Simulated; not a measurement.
# La2Co2O6, PBE +U: a self-consistent calculation at fixed positions

Program: an electronic-structure code (development build), plane waves with its own PAW datasets. The cell matches entry 4124852 of the Crystallography Open Database, at 0.994 times its volume per atom.

## Input

Lengths are in Å, energies in eV and positions fractional. Keys for the starting density, mixing and convergence are left out.

```yaml
crystal:
  lattice:
    - [3.81268733, 0.0, 0.0]
    - [0.0, 3.81268733, 0.0]
    - [0.0, 0.0, 7.62537466]
  atoms:
    - { symbol: La, position: [0.0, 0.0, 0.0] }
    - { symbol: La, position: [0.0, 0.0, 0.5] }
    - { symbol: Co, position: [0.5, 0.5, 0.25] }
    - { symbol: Co, position: [0.5, 0.5, 0.75] }
    - { symbol: O, position: [0.5, 0.5, 0.0] }
    - { symbol: O, position: [0.5, 0.5, 0.5] }
    - { symbol: O, position: [0.0, 0.5, 0.25] }
    - { symbol: O, position: [0.0, 0.5, 0.75] }
    - { symbol: O, position: [0.5, 0.0, 0.25] }
    - { symbol: O, position: [0.5, 0.0, 0.75] }
kpoints:
  mp_grid: { grid: [5, 5, 3], shift: [0.5, 0.5, 0.0] }
magnetization:
  spin_polarized: true
scf:
  occupations: { method: fermi_dirac }
hamiltonian:
  pseudopotentials: { kind: paw }
  xc: pbe
  hubbard:
    projectors: all-electron-ortho-atomic
    sites: [{ species: Co, l: d, u_eff: 6.27 }]
basis:
  ecutwfc: 420
```

## Result

- Free energy: -26158.3438 eV per cell, -2615.8344 eV per atom (its zero depends on the PAW datasets)
- Energy extrapolated to zero smearing: -26158.3295 eV per cell
- Valence electrons: 92
- k-points at the start of the run: 38 (the crystal's symmetry wasn't imposed)
- Spin: collinear
- Total spin moment of the cell: about 4.0 μB

Electrons near each atom are the smooth valence density's integral over a sphere (radii in Å: La 1.40, Co 1.39, O 0.95). The spheres may overlap, only waves up to 11 Å⁻¹ are summed, and the values aren't ionic charges. The spin moments are the program's own, from other spheres that don't overlap.

| Atom | Electrons | Spin moment, μB |
|---|---|---|
| La 1 | 8.17 | 0.01 |
| La 2 | 8.17 | 0.01 |
| Co 3 | 17.84 | 2.07 |
| Co 4 | 17.84 | 2.07 |
| O 5 | 5.73 | -0.07 |
| O 6 | 5.73 | -0.07 |
| O 7 | 5.72 | -0.09 |
| O 8 | 5.72 | -0.09 |
| O 9 | 5.72 | -0.09 |
| O 10 | 5.72 | -0.09 |

Long-wave Fourier components of the smooth valence density, as its integral over the cell times exp(-iG·r), in electrons:

| h k l | d, Å | Re | Im |
|---|---|---|---|
| 0 0 2 | 3.813 | -26.3 | 0.00 |
| 0 1 0 | 3.813 | -26.3 | 0.00 |
| 1 0 0 | 3.813 | -26.3 | 0.00 |
| 0 1 1 | 3.410 | 0.00 | 0.03 |
| 0 1 -1 | 3.410 | 0.00 | 0.03 |
| 0 1 2 | 2.696 | 21.6 | 0.00 |
| 0 1 -2 | 2.696 | 21.6 | 0.00 |
| 1 0 2 | 2.696 | 21.7 | 0.00 |
| 1 0 -2 | 2.696 | 21.6 | 0.00 |
| 1 1 0 | 2.696 | 21.6 | 0.00 |
| 1 -1 0 | 2.696 | 21.6 | 0.00 |
| 1 1 1 | 2.542 | 0.00 | -0.08 |
| 1 1 -1 | 2.542 | 0.00 | 0.05 |
| 1 -1 1 | 2.542 | 0.00 | 0.08 |

This state isn't known to be the ground state.
